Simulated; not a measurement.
# CdK4P2, HSE06: a self-consistent calculation at fixed positions

Program: an electronic-structure code (development build), plane waves with its own PAW datasets. The cell is a known structure type with other elements put in, at an estimated volume. It was generated, and needn't be a real material.

## Input

Lengths are in Å, energies in eV and positions fractional. Keys for the starting density, mixing and convergence are left out.

```yaml
crystal:
  lattice:
    - [3.255009, 5.637841, 0.0]
    - [-3.255009, 5.637841, 0.0]
    - [-3.255009, 1.879277, 10.307247]
  atoms:
    - { symbol: Cd, position: [0.0, 0.0, 0.0] }
    - { symbol: K, position: [0.3921, 0.2158, 0.1763] }
    - { symbol: K, position: [0.6079, 0.7842, 0.8237] }
    - { symbol: P, position: [0.0884, 0.8232, 0.2652] }
    - { symbol: P, position: [0.9116, 0.1768, 0.7348] }
    - { symbol: K, position: [0.208, 0.584, 0.624] }
    - { symbol: K, position: [0.792, 0.416, 0.376] }
kpoints:
  mp_grid: { grid: [2, 2, 1], shift: [0, 0, 0] }
magnetization:
  spin_polarized: false
scf:
  occupations: { method: cold, width: 0.1084 }
hamiltonian:
  pseudopotentials: { kind: paw }
  xc: hse06
basis:
  ecutwfc: 420
```

## Result

The hybrid ran on the mesh above. Its free energy and density were then corrected to a 3×4×2 mesh, by adding the change that a PBE run showed between the two meshes.

- Free energy: -15925.8812 eV per cell, -2275.1259 eV per atom (its zero depends on the PAW datasets)
- Valence electrons: 66
- k-points at the start of the run: 3
- Spin: not polarised

Electrons near each atom are the smooth valence density's integral over a sphere (radii in Å: Cd 1.40, K 1.40, P 1.39). The spheres may overlap, only waves up to 11 Å⁻¹ are summed, and the values aren't ionic charges.

| Atom | Electrons |
|---|---|
| Cd 1 | 18.60 |
| K 2 | 7.78 |
| K 3 | 7.78 |
| P 4 | 4.07 |
| P 5 | 4.07 |
| K 6 | 7.78 |
| K 7 | 7.78 |

Long-wave Fourier components of the smooth valence density, as its integral over the cell times exp(-iG·r), in electrons:

| h k l | d, Å | Re | Im |
|---|---|---|---|
| 0 0 1 | 10.307 | 13.9 | 0.00 |
| 0 1 1 | 5.546 | 17.0 | 0.00 |
| 1 1 0 | 5.546 | 17.0 | 0.00 |
| 1 0 0 | 5.546 | 17.0 | 0.00 |
| 0 1 0 | 5.297 | 11.6 | 0.00 |
| 1 1 1 | 5.297 | 11.6 | 0.00 |
| 1 0 -1 | 5.297 | 11.6 | 0.00 |
| 0 0 2 | 5.154 | 0.96 | 0.00 |
| 0 1 2 | 4.555 | 6.81 | 0.00 |
| 1 1 -1 | 4.555 | 6.82 | 0.00 |
| 1 0 1 | 4.555 | 6.82 | 0.00 |
| 1 0 -2 | 4.166 | 34.7 | 0.00 |
| 1 1 2 | 4.166 | 34.7 | 0.00 |
| 0 1 -1 | 4.166 | 34.7 | 0.00 |

This state isn't known to be the ground state.
